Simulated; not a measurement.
# La2NiO4, r2SCAN: a self-consistent calculation at fixed positions

Program: an electronic-structure code (development build), plane waves with its own PAW datasets. The cell matches entry 2002192 of the Crystallography Open Database, at 1.034 times its volume per atom.

## Input

Lengths are in Å, energies in eV and positions fractional. Keys for the starting density, mixing and convergence are left out.

```yaml
crystal:
  lattice:
    - [-1.95624148, 1.95624148, 6.39406301]
    - [1.95624148, -1.95624148, 6.39406301]
    - [1.95624148, 1.95624148, -6.39406301]
  atoms:
    - { symbol: La, position: [0.3614, 0.3614, 0.0] }
    - { symbol: La, position: [0.6386, 0.6386, 0.0] }
    - { symbol: Ni, position: [0.0, 0.0, 0.0] }
    - { symbol: O, position: [0.5, 0.0, 0.5] }
    - { symbol: O, position: [0.0, 0.5, 0.5] }
    - { symbol: O, position: [0.177, 0.177, 0.0] }
    - { symbol: O, position: [0.823, 0.823, 0.0] }
kpoints:
  mp_grid: { grid: [5, 5, 6], shift: [0.0, 0.0, 0.0] }
magnetization:
  spin_polarized: true
scf:
  occupations: { method: fermi_dirac }
hamiltonian:
  pseudopotentials: { kind: paw }
  xc: r2scan
basis:
  ecutwfc: 500
```

## Result

- Free energy: -20659.0349 eV per cell, -2951.2907 eV per atom (its zero depends on the PAW datasets)
- Energy extrapolated to zero smearing: -20659.0287 eV per cell
- Valence electrons: 64
- k-points at the start of the run: 48
- Spin: collinear
- Total spin moment of the cell: about 2.0 μB

Electrons near each atom are the smooth valence density's integral over a sphere (radii in Å: La 1.40, Ni 1.38, O 0.95). The spheres may overlap, only waves up to 11 Å⁻¹ are summed, and the values aren't ionic charges. The spin moments are the program's own, from other spheres that don't overlap.

| Atom | Electrons | Spin moment, μB |
|---|---|---|
| La 1 | 8.13 | 0.00 |
| La 2 | 8.13 | 0.00 |
| Ni 3 | 18.02 | 1.60 |
| O 4 | 5.77 | 0.09 |
| O 5 | 5.77 | 0.09 |
| O 6 | 5.63 | 0.06 |
| O 7 | 5.63 | 0.06 |

Long-wave Fourier components of the smooth valence density, as its integral over the cell times exp(-iG·r), in electrons:

| h k l | d, Å | Re | Im |
|---|---|---|---|
| 1 1 -1 | 6.394 | 18.3 | 0.00 |
| 0 1 0 | 3.741 | 12.2 | 0.00 |
| 0 1 -1 | 3.741 | 12.2 | 0.00 |
| 1 0 0 | 3.741 | 12.2 | 0.00 |
| 1 0 -1 | 3.741 | 12.2 | 0.00 |
| 2 2 -2 | 3.197 | 12.6 | 0.00 |
| 1 2 -1 | 2.882 | 10.9 | 0.00 |
| 1 2 -2 | 2.882 | 10.9 | 0.00 |
| 2 1 -2 | 2.882 | 10.9 | 0.00 |
| 2 1 -1 | 2.882 | 10.9 | 0.00 |
| 1 -1 0 | 2.767 | 19.9 | 0.00 |
| 0 0 1 | 2.767 | 19.9 | 0.00 |
| 0 2 -1 | 2.539 | -1.62 | 0.00 |
| 1 1 0 | 2.539 | -1.62 | 0.00 |

This state isn't known to be the ground state.
